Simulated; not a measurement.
# C4Tb2, PBE +U: a self-consistent calculation at fixed positions

Program: an electronic-structure code (development build), plane waves with its own PAW datasets. The cell matches entry 1528324 of the Crystallography Open Database, at 0.973 times its volume per atom.

## Input

Lengths are in Å, energies in eV and positions fractional. Keys for the starting density, mixing and convergence are left out.

```yaml
crystal:
  lattice:
    - [0.0, 3.644919, 0.0]
    - [1.8224595, -1.8224595, 3.07509072]
    - [-3.644919, 0.0, 6.15018143]
  atoms:
    - { symbol: C, position: [0.198, 0.396, 0.198] }
    - { symbol: C, position: [0.698, 0.396, 0.698] }
    - { symbol: C, position: [0.302, 0.604, 0.302] }
    - { symbol: C, position: [0.802, 0.604, 0.802] }
    - { symbol: Tb, position: [0.0, 0.0, 0.0], spin: 6.0 }
    - { symbol: Tb, position: [0.5, 0.0, 0.5], spin: -6.0 }
kpoints:
  mp_grid: { grid: [6, 6, 3], shift: [0.0, 0.0, 0.0] }
magnetization:
  spin_polarized: true
scf:
  occupations: { method: fermi_dirac }
hamiltonian:
  pseudopotentials: { kind: paw }
  xc: pbe
  hubbard:
    projectors: all-electron-ortho-atomic
    sites: [{ species: Tb, l: f, u_eff: 6.82 }]
basis:
  ecutwfc: 420
```

## Result

- Free energy: -20891.3698 eV per cell, -3481.8950 eV per atom (its zero depends on the PAW datasets)
- Energy extrapolated to zero smearing: -20891.3369 eV per cell
- Valence electrons: 54
- k-points at the start of the run: 56 (the crystal's symmetry wasn't imposed)
- Spin: collinear
- Total spin moment of the cell: about 0.0 μB

Electrons near each atom are the smooth valence density's integral over a sphere (radii in Å: C 1.06, Tb 1.40). The spheres may overlap, only waves up to 11 Å⁻¹ are summed, and the values aren't ionic charges. The spin moments are the program's own, from other spheres that don't overlap.

| Atom | Electrons | Spin moment, μB |
|---|---|---|
| C 1 | 4.30 | -0.01 |
| C 2 | 4.30 | 0.01 |
| C 3 | 4.30 | 0.01 |
| C 4 | 4.30 | -0.01 |
| Tb 5 | 16.78 | 5.95 |
| Tb 6 | 16.78 | -5.95 |

Long-wave Fourier components of the smooth valence density, as its integral over the cell times exp(-iG·r), in electrons:

| h k l | d, Å | Re | Im |
|---|---|---|---|
| 0 1 0 | 3.136 | 15.9 | 0.00 |
| 1 0 1 | 3.136 | 15.9 | 0.00 |
| 1 -1 -1 | 3.136 | 15.9 | 0.00 |
| 0 0 2 | 3.136 | 15.9 | 0.00 |
| 0 1 2 | 3.075 | 25.4 | 0.00 |
| 1 0 -1 | 2.577 | 28.3 | 0.00 |
| 1 -1 1 | 2.577 | 28.3 | 0.00 |
| 1 1 1 | 1.975 | 16.2 | 0.00 |
| 1 -2 -1 | 1.975 | 16.2 | 0.00 |
| 1 0 3 | 1.975 | 16.2 | 0.00 |
| 1 -1 -3 | 1.975 | 16.2 | 0.00 |
| 2 -1 0 | 1.823 | 17.2 | 0.00 |
| 0 1 -2 | 1.823 | 17.2 | 0.00 |
| 0 2 2 | 1.787 | 13.9 | 0.00 |

This state isn't known to be the ground state. An open f shell has many self-consistent states, and a run often ends in a higher one.
